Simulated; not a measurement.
# Ga2Y, r2SCAN: a self-consistent calculation at fixed positions

Program: an electronic-structure code (development build), plane waves with its own PAW datasets. The cell matches entry 1523309 of the Crystallography Open Database, at 1.016 times its volume per atom.

## Input

Lengths are in Å, energies in eV and positions fractional. Keys for the starting density, mixing and convergence are left out.

```yaml
crystal:
  lattice:
    - [2.116691, 3.666213, 0.0]
    - [-2.116691, 3.666213, 0.0]
    - [0.0, 0.0, 4.133855]
  atoms:
    - { symbol: Ga, position: [0.3333, 0.3334, 0.5] }
    - { symbol: Ga, position: [0.6666, 0.6667, 0.5] }
    - { symbol: "Y", position: [0.0, 0.0, 0.0] }
kpoints:
  mp_grid: { grid: [5, 5, 4], shift: [0.0, 0.0, 0.5] }
magnetization:
  spin_polarized: false
scf:
  occupations: { method: gaussian, width: 0.0104 }
  lower_state_search: "off"
hamiltonian:
  pseudopotentials: { kind: paw }
  xc: r2scan
basis:
  ecutwfc: 500
```

## Result

- Free energy: -11442.6034 eV per cell, -3814.2011 eV per atom (its zero depends on the PAW datasets)
- Energy extrapolated to zero smearing: -11442.6032 eV per cell
- Valence electrons: 37
- k-points at the start of the run: 18
- Spin: not polarised

Electrons near each atom are the smooth valence density's integral over a sphere (radii in Å: Ga 1.40, Y 1.40). The spheres may overlap, only waves up to 11 Å⁻¹ are summed, and the values aren't ionic charges.

| Atom | Electrons |
|---|---|
| Ga 1 | 12.33 |
| Ga 2 | 12.33 |
| Y 3 | 8.78 |

Long-wave Fourier components of the smooth valence density, as its integral over the cell times exp(-iG·r), in electrons:

| h k l | d, Å | Re | Im |
|---|---|---|---|
| 0 0 1 | 4.134 | -14.0 | 0.00 |
| 0 1 0 | 3.666 | -3.77 | 0.00 |
| 1 0 0 | 3.666 | -3.77 | 0.00 |
| 1 1 0 | 3.666 | -3.76 | 0.00 |
| 0 1 1 | 2.743 | 13.3 | 0.00 |
| 0 1 -1 | 2.743 | 13.3 | 0.00 |
| 1 0 1 | 2.743 | 13.3 | 0.00 |
| 1 0 -1 | 2.743 | 13.3 | 0.00 |
| 1 1 1 | 2.743 | 13.3 | 0.00 |
| 1 1 -1 | 2.743 | 13.3 | 0.00 |
| 1 -1 0 | 2.117 | 17.5 | 0.01 |
| 1 2 0 | 2.117 | 17.5 | 0.00 |
| 2 1 0 | 2.117 | 17.5 | 0.00 |
| 0 0 2 | 2.067 | 17.2 | 0.00 |

This state isn't known to be the ground state.
